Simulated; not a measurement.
# Ge2O8Cd2Li4, PBE: a self-consistent calculation at fixed positions

Program: an electronic-structure code (development build), plane waves with its own PAW datasets. The cell is a slab in vacuum. It was generated, and needn't be a real material.

## Input

Lengths are in Å, energies in eV and positions fractional. Keys for the starting density, mixing and convergence are left out.

```yaml
crystal:
  lattice:
    - [5.484008, 0.0, 0.0]
    - [0.08002, 8.349044, 0.0]
    - [0.0, 0.0, 13.200508]
  atoms:
    - { symbol: Ge, position: [0.184448, 0.657807, 0.124861] }
    - { symbol: Ge, position: [0.835666, 0.163761, 0.122703] }
    - { symbol: O, position: [0.210446, 0.807561, 0.240514] }
    - { symbol: O, position: [0.782893, 0.301037, 0.23605] }
    - { symbol: O, position: [0.34179, 0.746123, 0.020903] }
    - { symbol: O, position: [0.659313, 0.987271, 0.149574] }
    - { symbol: O, position: [0.339777, 0.476436, 0.164213] }
    - { symbol: O, position: [0.654406, 0.23523, 0.019129] }
    - { symbol: Cd, position: [0.175886, 0.364772, 0.285295] }
    - { symbol: Cd, position: [0.81615, 0.850281, 0.269911] }
    - { symbol: Li, position: [0.316319, 0.008361, 0.2016] }
    - { symbol: Li, position: [0.683898, 0.820772, 0.046179] }
    - { symbol: Li, position: [0.326499, 0.318184, 0.056846] }
    - { symbol: Li, position: [0.671768, 0.494706, 0.210925] }
    - { symbol: O, position: [0.175437, 0.135917, 0.109061] }
    - { symbol: O, position: [0.831778, 0.64875, 0.104151] }
kpoints:
  mp_grid: { grid: [4, 2, 1], shift: [0.5, 0.5, 0.0] }
magnetization:
  spin_polarized: false
scf:
  occupations: { method: fermi_dirac }
  lower_state_search: "off"
hamiltonian:
  pseudopotentials: { kind: paw }
  xc: pbe
basis:
  ecutwfc: 420
```

## Result

- Free energy: -30456.6704 eV per cell, -1903.5419 eV per atom (its zero depends on the PAW datasets)
- Energy extrapolated to zero smearing: -30456.5894 eV per cell
- Valence electrons: 128
- k-points at the start of the run: 4
- Spin: not polarised

Electrons near each atom are the smooth valence density's integral over a sphere (radii in Å: Ge 1.40, O 0.95, Cd 1.40, Li 1.40). The spheres may overlap, only waves up to 11 Å⁻¹ are summed, and the values aren't ionic charges.

| Atom | Electrons |
|---|---|
| Ge 1 | 13.93 |
| Ge 2 | 14.15 |
| O 3 | 5.57 |
| O 4 | 5.60 |
| O 5 | 5.56 |
| O 6 | 5.69 |
| O 7 | 5.72 |
| O 8 | 5.56 |
| Cd 9 | 18.64 |
| Cd 10 | 18.63 |
| Li 11 | 3.82 |
| Li 12 | 3.50 |
| Li 13 | 3.43 |
| Li 14 | 3.70 |
| O 15 | 5.62 |
| O 16 | 5.56 |

Long-wave Fourier components of the smooth valence density, as its integral over the cell times exp(-iG·r), in electrons:

| h k l | d, Å | Re | Im |
|---|---|---|---|
| 0 0 1 | 13.200 | 48.6 | -95.2 |
| 0 1 0 | 8.349 | -0.61 | 0.40 |
| 0 1 1 | 7.056 | 2.88 | 2.04 |
| 0 1 -1 | 7.056 | 1.81 | -0.28 |
| 0 0 2 | 6.600 | -35.8 | -45.1 |
| 1 0 0 | 5.484 | 17.0 | -0.51 |
| 0 1 2 | 5.178 | 3.05 | -4.09 |
| 0 1 -2 | 5.178 | 0.52 | 1.89 |
| 1 0 1 | 5.064 | -3.14 | -17.7 |
| 1 0 -1 | 5.064 | -1.98 | 20.6 |
| 1 1 0 | 4.604 | 0.66 | 26.4 |
| 1 -1 0 | 4.564 | -1.41 | 27.1 |
| 0 0 3 | 4.400 | -7.85 | 5.94 |
| 1 1 1 | 4.347 | 38.3 | 11.7 |

This state isn't known to be the ground state.
